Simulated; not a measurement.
# Sc12Os4C16, PBE: a self-consistent calculation at fixed positions

Program: an electronic-structure code (development build), plane waves with its own PAW datasets. The cell is a slab in vacuum. It was generated, and needn't be a real material.

## Input

Lengths are in Å, energies in eV and positions fractional. Keys for the starting density, mixing and convergence are left out.

```yaml
crystal:
  lattice:
    - [9.230664, 0.0, 0.0]
    - [1.499447, 6.582572, 0.0]
    - [0.0, 0.0, 22.30172784]
  atoms:
    - { symbol: Sc, position: [0.244284, 0.920815, 0.46205002] }
    - { symbol: Sc, position: [0.59031, 0.853112, 0.59537059] }
    - { symbol: Sc, position: [0.244331, 0.463756, 0.45496125] }
    - { symbol: Sc, position: [0.598933, 0.357489, 0.59301505] }
    - { symbol: Sc, position: [0.59175, 0.834469, 0.44920088] }
    - { symbol: Sc, position: [0.957614, 0.761066, 0.58312057] }
    - { symbol: Sc, position: [0.886929, 0.029388, 0.46733137] }
    - { symbol: Sc, position: [0.243155, 0.927695, 0.60124234] }
    - { symbol: Sc, position: [0.592441, 0.366126, 0.44619456] }
    - { symbol: Sc, position: [0.957666, 0.262173, 0.57545415] }
    - { symbol: Sc, position: [0.870661, 0.524638, 0.46775672] }
    - { symbol: Sc, position: [0.22818, 0.427551, 0.5983494] }
    - { symbol: Os, position: [0.062495, 0.731367, 0.38388911] }
    - { symbol: Os, position: [0.417513, 0.642189, 0.52309484] }
    - { symbol: Os, position: [0.055956, 0.251307, 0.38803864] }
    - { symbol: Os, position: [0.415141, 0.170201, 0.52283654] }
    - { symbol: C, position: [0.398762, 0.66066, 0.41684857] }
    - { symbol: C, position: [0.770111, 0.567744, 0.55753298] }
    - { symbol: C, position: [0.827013, 0.277601, 0.39463094] }
    - { symbol: C, position: [0.196891, 0.205125, 0.52456949] }
    - { symbol: C, position: [0.056662, 0.241878, 0.48372355] }
    - { symbol: C, position: [0.424967, 0.140346, 0.61777205] }
    - { symbol: C, position: [0.296568, 0.664755, 0.38320411] }
    - { symbol: C, position: [0.659174, 0.59058, 0.51864071] }
    - { symbol: C, position: [0.814293, 0.786159, 0.39398486] }
    - { symbol: C, position: [0.17094, 0.707921, 0.53311948] }
    - { symbol: C, position: [0.40774, 0.152855, 0.42760383] }
    - { symbol: C, position: [0.791848, 0.032913, 0.55879428] }
    - { symbol: C, position: [0.301597, 0.17146, 0.38113639] }
    - { symbol: C, position: [0.660593, 0.08958, 0.51518959] }
    - { symbol: C, position: [0.067825, 0.741067, 0.47834894] }
    - { symbol: C, position: [0.423162, 0.621614, 0.61886361] }
kpoints:
  mp_grid: { grid: [2, 3, 1], shift: [0.0, 0.0, 0.0] }
magnetization:
  spin_polarized: false
scf:
  occupations: { method: fermi_dirac }
  lower_state_search: "off"
hamiltonian:
  pseudopotentials: { kind: paw }
  xc: pbe
efield:
  axis: 3
  dipole_correction: true
basis:
  ecutwfc: 420
```

## Result

- Free energy: -75172.9355 eV per cell, -2349.1542 eV per atom (its zero depends on the PAW datasets)
- Energy extrapolated to zero smearing: -75172.6185 eV per cell
- Valence electrons: 260
- k-points at the start of the run: 4
- Spin: not polarised

Electrons near each atom are the smooth valence density's integral over a sphere (radii in Å: Sc 1.40, Os 1.40, C 1.06). The spheres may overlap, only waves up to 11 Å⁻¹ are summed, and the values aren't ionic charges.

| Atom | Electrons |
|---|---|
| Sc 1 | 10.11 |
| Sc 2 | 9.70 |
| Sc 3 | 10.19 |
| Sc 4 | 9.77 |
| Sc 5 | 9.76 |
| Sc 6 | 9.75 |
| Sc 7 | 9.96 |
| Sc 8 | 9.66 |
| Sc 9 | 9.72 |
| Sc 10 | 9.72 |
| Sc 11 | 9.99 |
| Sc 12 | 9.75 |
| Os 13 | 14.75 |
| Os 14 | 15.21 |
| Os 15 | 14.76 |
| Os 16 | 15.33 |
| C 17 | 4.58 |
| C 18 | 4.28 |
| C 19 | 3.51 |
| C 20 | 4.12 |
| C 21 | 3.99 |
| C 22 | 3.63 |
| C 23 | 4.47 |
| C 24 | 4.42 |
| C 25 | 3.40 |
| C 26 | 4.06 |
| C 27 | 4.12 |
| C 28 | 3.93 |
| C 29 | 3.85 |
| C 30 | 3.96 |
| C 31 | 4.05 |
| C 32 | 3.63 |

Long-wave Fourier components of the smooth valence density, as its integral over the cell times exp(-iG·r), in electrons:

| h k l | d, Å | Re | Im |
|---|---|---|---|
| 0 0 1 | 22.302 | -228 | -2.50 |
| 0 0 2 | 11.151 | 148 | 2.49 |
| 1 0 0 | 9.000 | 0.24 | -28.7 |
| 1 0 1 | 8.346 | -0.08 | 2.29 |
| 1 0 -1 | 8.346 | 6.50 | 43.8 |
| 0 0 3 | 7.434 | -55.3 | 0.16 |
| 1 0 2 | 7.003 | -6.60 | 20.3 |
| 1 0 -2 | 7.003 | -16.2 | -39.5 |
| 0 1 0 | 6.583 | -6.36 | 2.40 |
| 0 1 1 | 6.313 | 5.98 | 0.14 |
| 0 1 -1 | 6.313 | 5.21 | -3.58 |
| 1 1 0 | 5.984 | 2.66 | 0.48 |
| 1 1 1 | 5.780 | -2.52 | -0.66 |
| 1 1 -1 | 5.780 | -2.97 | 0.55 |

This state isn't known to be the ground state.
